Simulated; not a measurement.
# Sr2CuO3, a composed functional: a self-consistent calculation at fixed positions

Program: an electronic-structure code (development build), plane waves with its own PAW datasets. The cell is a known structure type with other elements put in, at an estimated volume. It was generated, and needn't be a real material.

## Input

Lengths are in Å, energies in eV and positions fractional. Keys for the starting density, mixing and convergence are left out.

```yaml
crystal:
  lattice:
    - [0.0, 3.53441646, 0.0]
    - [3.95926495, 0.0, 0.0]
    - [1.97963247, 1.76720873, -6.40263948]
  atoms:
    - { symbol: Sr, position: [0.355, 0.355, 0.29], spin: 0.0 }
    - { symbol: Sr, position: [0.645, 0.645, 0.71], spin: 0.0 }
    - { symbol: Cu, position: [0.0, 0.0, 0.0], spin: 1.0 }
    - { symbol: O, position: [0.0, 0.5, 0.0], spin: 0.0 }
    - { symbol: O, position: [0.16, 0.16, 0.68], spin: 0.0 }
    - { symbol: O, position: [0.84, 0.84, 0.32], spin: 0.0 }
kpoints:
  mp_grid: { grid: [5, 5, 3], shift: [0, 0, 0] }
magnetization:
  spin_polarized: true
scf:
  occupations: { method: fermi_dirac }
hamiltonian:
  pseudopotentials: { kind: paw }
  xc:
    exchange: pbe
    correlation: pbe
    exx: { coeff: 0.293, omega: 0.181 }
basis:
  ecutwfc: 420
```

## Result

- Free energy: -15425.0417 eV per cell, -2570.8403 eV per atom (its zero depends on the PAW datasets)
- Energy extrapolated to zero smearing: -15425.0417 eV per cell
- Valence electrons: 57
- k-points at the start of the run: 38
- Spin: collinear
- Total spin moment of the cell: about -1.0 μB

Electrons near each atom are the smooth valence density's integral over a sphere (radii in Å: Sr 1.40, Cu 1.40, O 0.95). The spheres may overlap, only waves up to 11 Å⁻¹ are summed, and the values aren't ionic charges. The spin moments are the program's own, from other spheres that don't overlap.

| Atom | Electrons | Spin moment, μB |
|---|---|---|
| Sr 1 | 8.10 | 0.00 |
| Sr 2 | 8.10 | 0.00 |
| Cu 3 | 18.74 | -0.71 |
| O 4 | 5.73 | -0.12 |
| O 5 | 5.66 | -0.10 |
| O 6 | 5.66 | -0.10 |

Long-wave Fourier components of the smooth valence density, as its integral over the cell times exp(-iG·r), in electrons:

| h k l | d, Å | Re | Im |
|---|---|---|---|
| 0 0 1 | 6.403 | 14.4 | 0.00 |
| 0 1 0 | 3.783 | 8.83 | 0.00 |
| 0 1 1 | 3.783 | 8.83 | 0.00 |
| 1 0 0 | 3.407 | 18.9 | 0.00 |
| 1 0 1 | 3.407 | 18.9 | 0.00 |
| 0 0 2 | 3.201 | 4.51 | 0.00 |
| 0 1 2 | 2.903 | 8.98 | 0.00 |
| 0 1 -1 | 2.903 | 8.98 | 0.00 |
| 1 0 2 | 2.722 | 17.2 | 0.00 |
| 1 0 -1 | 2.722 | 17.2 | 0.00 |
| 1 1 1 | 2.637 | 25.6 | 0.00 |
| 1 -1 0 | 2.637 | 25.6 | 0.00 |
| 1 1 0 | 2.438 | 4.11 | 0.00 |
| 1 1 2 | 2.438 | 4.11 | 0.00 |

This state isn't known to be the ground state.
